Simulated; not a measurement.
# Sn2S6Li4, a composed functional: a self-consistent calculation at fixed positions

Program: an electronic-structure code (development build), plane waves with its own PAW datasets. The cell is a known structure type with other elements put in, at an estimated volume, with no exact symmetry. It was generated, and needn't be a real material.

## Input

Lengths are in Å, energies in eV and positions fractional. Keys for the starting density, mixing and convergence are left out.

```yaml
crystal:
  lattice:
    - [-0.03104989, 6.81878883, 0.08287169]
    - [5.87755621, -3.43634461, -0.04588428]
    - [3.74682762, -0.09374113, -6.24515159]
  atoms:
    - { symbol: Sn, position: [0.18366, 0.509876, 0.824234] }
    - { symbol: Sn, position: [0.305731, 0.465045, 0.343977] }
    - { symbol: S, position: [0.173293, 0.204417, 0.750174] }
    - { symbol: S, position: [0.028031, 0.216743, 0.230076] }
    - { symbol: S, position: [0.534218, 0.86016, 0.694759] }
    - { symbol: S, position: [0.339598, 0.900021, 0.216048] }
    - { symbol: S, position: [0.866201, 0.547415, 0.733774] }
    - { symbol: S, position: [0.717865, 0.55705, 0.236209] }
    - { symbol: Li, position: [0.507546, 0.126541, 0.826531] }
    - { symbol: Li, position: [0.613549, 0.103728, 0.334028] }
    - { symbol: Li, position: [0.795785, 0.756011, 0.901455] }
    - { symbol: Li, position: [0.975128, 0.783605, 0.369683] }
kpoints:
  mp_grid: { grid: [3, 4, 3], shift: [0.0, 0.0, 0.0] }
magnetization:
  spin_polarized: false
scf:
  occupations: { method: tetrahedron }
  lower_state_search: "off"
hamiltonian:
  pseudopotentials: { kind: paw }
  xc: { exchange: pbe, correlation: pbe }
total_charge: -2
basis:
  ecutwfc: 420
```

## Result

- Free energy: -18275.8976 eV per cell, -1522.9915 eV per atom (its zero depends on the PAW datasets)
- Valence electrons: 78
- k-points at the start of the run: 19
- Spin: not polarised

Electrons near each atom are the smooth valence density's integral over a sphere (radii in Å: Sn 1.40, S 1.32, Li 1.40). The spheres may overlap, only waves up to 11 Å⁻¹ are summed, and the values aren't ionic charges.

| Atom | Electrons |
|---|---|
| Sn 1 | 12.76 |
| Sn 2 | 12.54 |
| S 3 | 5.51 |
| S 4 | 5.57 |
| S 5 | 5.66 |
| S 6 | 5.47 |
| S 7 | 5.49 |
| S 8 | 5.47 |
| Li 9 | 2.82 |
| Li 10 | 3.25 |
| Li 11 | 3.20 |
| Li 12 | 3.29 |

Long-wave Fourier components of the smooth valence density, as its integral over the cell times exp(-iG·r), in electrons:

| h k l | d, Å | Re | Im |
|---|---|---|---|
| 0 0 1 | 6.241 | -1.13 | -0.05 |
| 1 0 0 | 5.654 | 1.45 | -16.8 |
| 1 -1 0 | 5.629 | 0.33 | 14.8 |
| 0 1 1 | 5.553 | -1.86 | -1.28 |
| 0 1 0 | 5.024 | -17.6 | 0.22 |
| 1 -1 -1 | 5.021 | -0.76 | 5.92 |
| 1 0 1 | 4.898 | 4.25 | 6.09 |
| 1 0 -1 | 3.721 | 3.23 | -3.49 |
| 1 -1 1 | 3.656 | -5.15 | -7.90 |
| 0 1 2 | 3.613 | 9.86 | -11.5 |
| 2 -1 0 | 3.409 | 25.0 | -0.82 |
| 1 -2 -1 | 3.404 | 7.55 | -24.0 |
| 1 1 1 | 3.375 | -5.36 | -15.8 |
| 0 1 -1 | 3.192 | 2.32 | 2.17 |

This state isn't known to be the ground state.
